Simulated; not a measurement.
# Eu2Ga8, r2SCAN +U: a self-consistent calculation at fixed positions

Program: an electronic-structure code (development build), plane waves with its own PAW datasets. The cell is a known structure type with other elements put in, at an estimated volume. It was generated, and needn't be a real material.

## Input

Lengths are in Å, energies in eV and positions fractional. Keys for the starting density, mixing and convergence are left out.

```yaml
crystal:
  lattice:
    - [6.29109049, 3.18969267, -5.56532803]
    - [3.19982011, -3.18969267, 0.0]
    - [0.10854974, 3.18969267, 5.56532803]
  atoms:
    - { symbol: Eu, position: [0.0, 0.0, 0.0], spin: 7.0 }
    - { symbol: Eu, position: [0.5, 0.0, 0.5], spin: -7.0 }
    - { symbol: Ga, position: [0.18495, 0.6007, 0.41575] }
    - { symbol: Ga, position: [0.68495, 0.6007, 0.91575] }
    - { symbol: Ga, position: [0.31505, 0.3993, 0.08425] }
    - { symbol: Ga, position: [0.81505, 0.3993, 0.58425] }
    - { symbol: Ga, position: [0.3689, 0.7622, 0.8689] }
    - { symbol: Ga, position: [0.8689, 0.7622, 0.3689] }
    - { symbol: Ga, position: [0.1311, 0.2378, 0.6311] }
    - { symbol: Ga, position: [0.6311, 0.2378, 0.1311] }
kpoints:
  mp_grid: { grid: [2, 4, 3], shift: [0.0, 0.5, 0.5] }
magnetization:
  spin_polarized: true
scf:
  occupations: { method: fermi_dirac, width: 0.0357 }
hamiltonian:
  pseudopotentials: { kind: paw }
  xc: r2scan
  hubbard:
    projectors: all-electron-ortho-atomic
    sites: [{ species: Eu, l: f, u_eff: 3.8 }]
basis:
  ecutwfc: 500
```

## Result

- Free energy: -47886.6640 eV per cell, -4788.6664 eV per atom (its zero depends on the PAW datasets)
- Energy extrapolated to zero smearing: -47886.6568 eV per cell
- Valence electrons: 138
- k-points at the start of the run: 12
- Spin: collinear
- Total spin moment of the cell: about 0.0 μB

Electrons near each atom are the smooth valence density's integral over a sphere (radii in Å: Eu 1.40, Ga 1.40). The spheres may overlap, only waves up to 11 Å⁻¹ are summed, and the values aren't ionic charges. The spin moments are the program's own, from other spheres that don't overlap.

| Atom | Electrons | Spin moment, μB |
|---|---|---|
| Eu 1 | 14.74 | 6.98 |
| Eu 2 | 14.74 | -6.98 |
| Ga 3 | 12.02 | 0.00 |
| Ga 4 | 12.02 | 0.00 |
| Ga 5 | 12.02 | 0.00 |
| Ga 6 | 12.02 | 0.00 |
| Ga 7 | 11.92 | 0.00 |
| Ga 8 | 11.92 | 0.00 |
| Ga 9 | 11.92 | 0.00 |
| Ga 10 | 11.92 | 0.00 |

Long-wave Fourier components of the smooth valence density, as the integral over the cell of the density times exp(-iG·r), in electrons:

| h k l | d, Å | Re | Im |
|---|---|---|---|
| 1 0 -1 | 5.565 | -12.5 | 0.00 |
| 1 0 1 | 4.206 | -6.45 | 0.00 |
| 0 1 0 | 4.206 | -6.43 | 0.00 |
| 2 0 0 | 4.166 | -7.71 | 0.00 |
| 1 1 -1 | 4.166 | -7.73 | 0.00 |
| 2 1 0 | 3.199 | 19.8 | 0.00 |
| 1 -1 1 | 3.190 | 20.8 | 0.00 |
| 0 0 2 | 2.887 | 33.7 | 0.00 |
| 1 -1 -1 | 2.887 | 33.7 | 0.00 |
| 3 0 -1 | 2.848 | 44.1 | 0.00 |
| 2 1 -2 | 2.848 | 44.1 | 0.00 |
| 1 1 1 | 2.797 | 63.9 | 0.00 |
| 2 0 -2 | 2.783 | 19.0 | 0.00 |
| 0 1 -2 | 2.767 | 56.7 | 0.00 |

This state isn't known to be the ground state.
